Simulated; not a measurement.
# Sr2Ni2O3, PBE: a self-consistent calculation at fixed positions

Program: an electronic-structure code (development build), plane waves with its own PAW datasets. The cell is a crystal's, with a point defect. It was generated, and needn't be a real material.

## Input

Lengths are in Å, energies in eV and positions fractional. Keys for the starting density, mixing and convergence are left out.

```yaml
crystal:
  lattice:
    - [3.566831, 0.008296, 0.007723]
    - [1.764462, -8.187924, -0.018267]
    - [-0.008443, -0.010589, -3.92877]
  atoms:
    - { symbol: Sr, position: [0.317674, 0.344168, 0.749637] }
    - { symbol: Sr, position: [0.644698, 0.65788, 0.26418] }
    - { symbol: Ni, position: [0.091441, 0.877817, 0.732944], spin: 2, spin_axis: [0.99999, 0.00233, 0.00217] }
    - { symbol: Ni, position: [0.899098, 0.097434, 0.203257], spin: 2, spin_axis: [0.99999, 0.00233, 0.00217] }
    - { symbol: O, position: [0.963855, 0.10212, 0.752044] }
    - { symbol: O, position: [0.091748, 0.894599, 0.212702] }
    - { symbol: O, position: [0.797831, 0.343533, 0.276617] }
kpoints:
  mp_grid: { grid: [5, 3, 5], shift: [0.0, 0.5, 0.5] }
magnetization:
  noncollinear: true
  spin_orbit: false
scf:
  occupations: { method: methfessel_paxton, width: 0.2947 }
hamiltonian:
  pseudopotentials: { kind: paw }
  xc: pbe
total_charge: 1
basis:
  ecutwfc: 420
```

## Result

- Free energy: -20480.4452 eV per cell, -2925.7779 eV per atom (its zero depends on the PAW datasets)
- Energy extrapolated to zero smearing: -20480.4466 eV per cell
- Valence electrons: 73
- k-points at the start of the run: 38
- Spin: spinor wavefunctions
- Total spin moment of the cell: about (1.6, 0.0, 0.0) μB

Electrons near each atom are the smooth valence density's integral over a sphere (radii in Å: Sr 1.40, Ni 1.38, O 0.95). The spheres may overlap, only waves up to 11 Å⁻¹ are summed, and the values aren't ionic charges. The spin moments are the program's own, under a smooth weight round each atom that overlaps its neighbours', so an atom can show some of a neighbour's spin and they needn't add up to the total.

| Atom | Electrons | Spin moment (x, y, z), μB |
|---|---|---|
| Sr 1 | 8.02 | 0.00, 0.00, 0.00 |
| Sr 2 | 8.04 | 0.00, 0.00, 0.00 |
| Ni 3 | 17.90 | 0.83, 0.00, 0.00 |
| Ni 4 | 18.48 | 0.40, 0.00, 0.00 |
| O 5 | 5.65 | 0.26, 0.00, 0.00 |
| O 6 | 5.71 | 0.23, 0.00, 0.00 |
| O 7 | 5.57 | 0.03, 0.00, 0.00 |

Long-wave Fourier components of the smooth valence density, as its integral over the cell times exp(-iG·r), in electrons:

| h k l | d, Å | Re | Im |
|---|---|---|---|
| 0 1 0 | 8.192 | 22.8 | -2.69 |
| 0 2 0 | 4.096 | 1.28 | 6.04 |
| 0 0 1 | 3.929 | 2.57 | -4.26 |
| 0 1 1 | 3.550 | -3.06 | -0.65 |
| 0 1 -1 | 3.535 | 11.1 | -4.44 |
| 1 0 0 | 3.489 | 28.1 | 3.15 |
| 1 1 0 | 3.482 | 36.0 | -2.84 |
| 1 -1 0 | 2.993 | 16.4 | -1.37 |
| 1 2 0 | 2.980 | 28.7 | 3.33 |
| 0 2 1 | 2.843 | -18.7 | -6.44 |
| 0 2 -1 | 2.828 | 22.6 | -2.40 |
| 0 3 0 | 2.731 | -2.81 | -4.22 |
| 1 0 -1 | 2.615 | -18.7 | 0.38 |
| 1 1 -1 | 2.610 | 13.3 | 3.93 |

This state isn't known to be the ground state.
